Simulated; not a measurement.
# V6Pb2, PBE: a self-consistent calculation at fixed positions

Program: an electronic-structure code (development build), plane waves with its own PAW datasets. The cell is a known structure type with other elements put in, then strained and with its atoms displaced. It was generated, and needn't be a real material.

## Input

Lengths are in Å, energies in eV and positions fractional. Keys for the starting density, mixing and convergence are left out.

```yaml
crystal:
  lattice:
    - [4.989862, 0.073089, 0.03825]
    - [0.073089, 5.123379, -0.080706]
    - [0.03825, -0.080706, 5.113765]
  atoms:
    - { symbol: V, position: [0.218248, 0.990896, 0.493556] }
    - { symbol: V, position: [0.495877, 0.751567, 0.008731] }
    - { symbol: V, position: [0.753208, 0.987685, 0.521326] }
    - { symbol: V, position: [0.519947, 0.277301, 0.980379] }
    - { symbol: V, position: [0.949899, 0.519532, 0.758921] }
    - { symbol: V, position: [0.011909, 0.501644, 0.245728] }
    - { symbol: Pb, position: [0.01513, 0.014806, 0.000814] }
    - { symbol: Pb, position: [0.50829, 0.495403, 0.478579] }
kpoints:
  mp_grid: { grid: [4, 4, 4], shift: [0.0, 0.5, 0.5] }
magnetization:
  spin_polarized: false
scf:
  occupations: { method: fermi_dirac }
  lower_state_search: "off"
hamiltonian:
  pseudopotentials: { kind: paw }
  xc: pbe
basis:
  ecutwfc: 420
```

## Result

- Free energy: -41284.9374 eV per cell, -5160.6172 eV per atom (its zero depends on the PAW datasets)
- Energy extrapolated to zero smearing: -41284.7820 eV per cell
- Valence electrons: 106
- k-points at the start of the run: 32
- Spin: not polarised

Electrons near each atom are the smooth valence density's integral over a sphere (radii in Å: V 1.40, Pb 1.40). The spheres may overlap, only waves up to 11 Å⁻¹ are summed, and the values aren't ionic charges.

| Atom | Electrons |
|---|---|
| V 1 | 12.25 |
| V 2 | 12.23 |
| V 3 | 12.27 |
| V 4 | 12.25 |
| V 5 | 12.25 |
| V 6 | 12.23 |
| Pb 7 | 12.47 |
| Pb 8 | 12.46 |

Long-wave Fourier components of the smooth valence density, as the integral over the cell of the density times exp(-iG·r), in electrons:

| h k l | d, Å | Re | Im |
|---|---|---|---|
| 0 1 0 | 5.120 | -1.80 | 1.77 |
| 0 0 1 | 5.111 | 1.03 | 0.23 |
| 1 0 0 | 4.988 | 1.89 | 3.41 |
| 0 1 -1 | 3.676 | -3.88 | -3.55 |
| 1 1 0 | 3.626 | 3.82 | -3.01 |
| 1 0 1 | 3.598 | -7.82 | -0.32 |
| 0 1 1 | 3.561 | -2.96 | 0.32 |
| 1 0 -1 | 3.542 | 2.90 | -0.32 |
| 1 -1 0 | 3.522 | 2.06 | -4.05 |
| 1 1 -1 | 2.973 | 0.76 | -1.16 |
| 1 -1 1 | 2.946 | 1.54 | 0.35 |
| 1 1 1 | 2.942 | -0.44 | -2.67 |
| 1 -1 -1 | 2.856 | -6.32 | 0.56 |
| 0 2 0 | 2.560 | 27.2 | 1.86 |

This state isn't known to be the ground state.
